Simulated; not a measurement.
# Rb2NaCrF6, PBE: a self-consistent calculation at fixed positions

Program: an electronic-structure code (development build), plane waves with its own PAW datasets. The cell is disordered. It was generated, and needn't be a real material.

## Input

Lengths are in Å, energies in eV and positions fractional. Keys for the starting density, mixing and convergence are left out.

```yaml
crystal:
  lattice:
    - [5.935764, -0.857775, 0.08823]
    - [-0.115958, 5.38533, 0.497202]
    - [-0.294272, 1.390606, 5.46861]
  atoms:
    - { symbol: Rb, position: [0.733748, 0.185126, 0.649754] }
    - { symbol: Rb, position: [0.22668, 0.076538, 0.086233] }
    - { symbol: Na, position: [0.285295, 0.511729, 0.519723] }
    - { symbol: Cr, position: [0.86937, 0.467244, 0.071357] }
    - { symbol: F, position: [0.739298, 0.947879, 0.213696] }
    - { symbol: F, position: [0.924349, 0.882358, 0.454698] }
    - { symbol: F, position: [0.370434, 0.8065, 0.778442] }
    - { symbol: F, position: [0.494412, 0.546084, 0.936092] }
    - { symbol: F, position: [0.288783, 0.068248, 0.562035] }
    - { symbol: F, position: [0.731008, 0.666552, 0.697487] }
kpoints:
  mp_grid: { grid: [3, 4, 4], shift: [0.0, 0.5, 0.0] }
magnetization:
  spin_polarized: false
scf:
  occupations: { method: fermi_dirac }
  lower_state_search: "off"
hamiltonian:
  pseudopotentials: { kind: paw }
  xc: pbe
basis:
  ecutwfc: 420
```

## Result

- Free energy: -16236.4323 eV per cell, -1623.6432 eV per atom (its zero depends on the PAW datasets)
- Energy extrapolated to zero smearing: -16236.1327 eV per cell
- Valence electrons: 83
- k-points at the start of the run: 24
- Spin: not polarised

Electrons near each atom are the smooth valence density's integral over a sphere (radii in Å: Rb 1.40, Na 1.40, Cr 1.40, F 0.96). The spheres may overlap, only waves up to 11 Å⁻¹ are summed, and the values aren't ionic charges.

| Atom | Electrons |
|---|---|
| Rb 1 | 7.51 |
| Rb 2 | 7.51 |
| Na 3 | 8.20 |
| Cr 4 | 12.71 |
| F 5 | 6.62 |
| F 6 | 6.65 |
| F 7 | 6.65 |
| F 8 | 6.66 |
| F 9 | 6.68 |
| F 10 | 6.66 |

Long-wave Fourier components of the smooth valence density, as the integral over the cell of the density times exp(-iG·r), in electrons:

| h k l | d, Å | Re | Im |
|---|---|---|---|
| 1 0 0 | 5.918 | -1.18 | 6.03 |
| 0 0 1 | 5.323 | -1.02 | 7.14 |
| 0 1 0 | 5.042 | -1.23 | 6.38 |
| 0 1 1 | 4.465 | -17.5 | -7.21 |
| 1 -1 0 | 4.150 | 4.65 | -1.87 |
| 1 0 -1 | 3.996 | -5.50 | 20.6 |
| 1 0 1 | 3.920 | 3.68 | -5.54 |
| 1 -1 -1 | 3.845 | -6.66 | -3.27 |
| 1 1 0 | 3.587 | -0.90 | -8.26 |
| 1 1 1 | 3.337 | 6.17 | -13.1 |
| 0 1 -1 | 3.176 | -5.50 | 2.71 |
| 2 0 0 | 2.959 | -21.8 | 20.6 |
| 1 -1 1 | 2.898 | -6.75 | -6.04 |
| 0 1 2 | 2.757 | -19.9 | -8.42 |

This state isn't known to be the ground state. Spin polarisation was switched off, and a magnetic state may lie much lower.
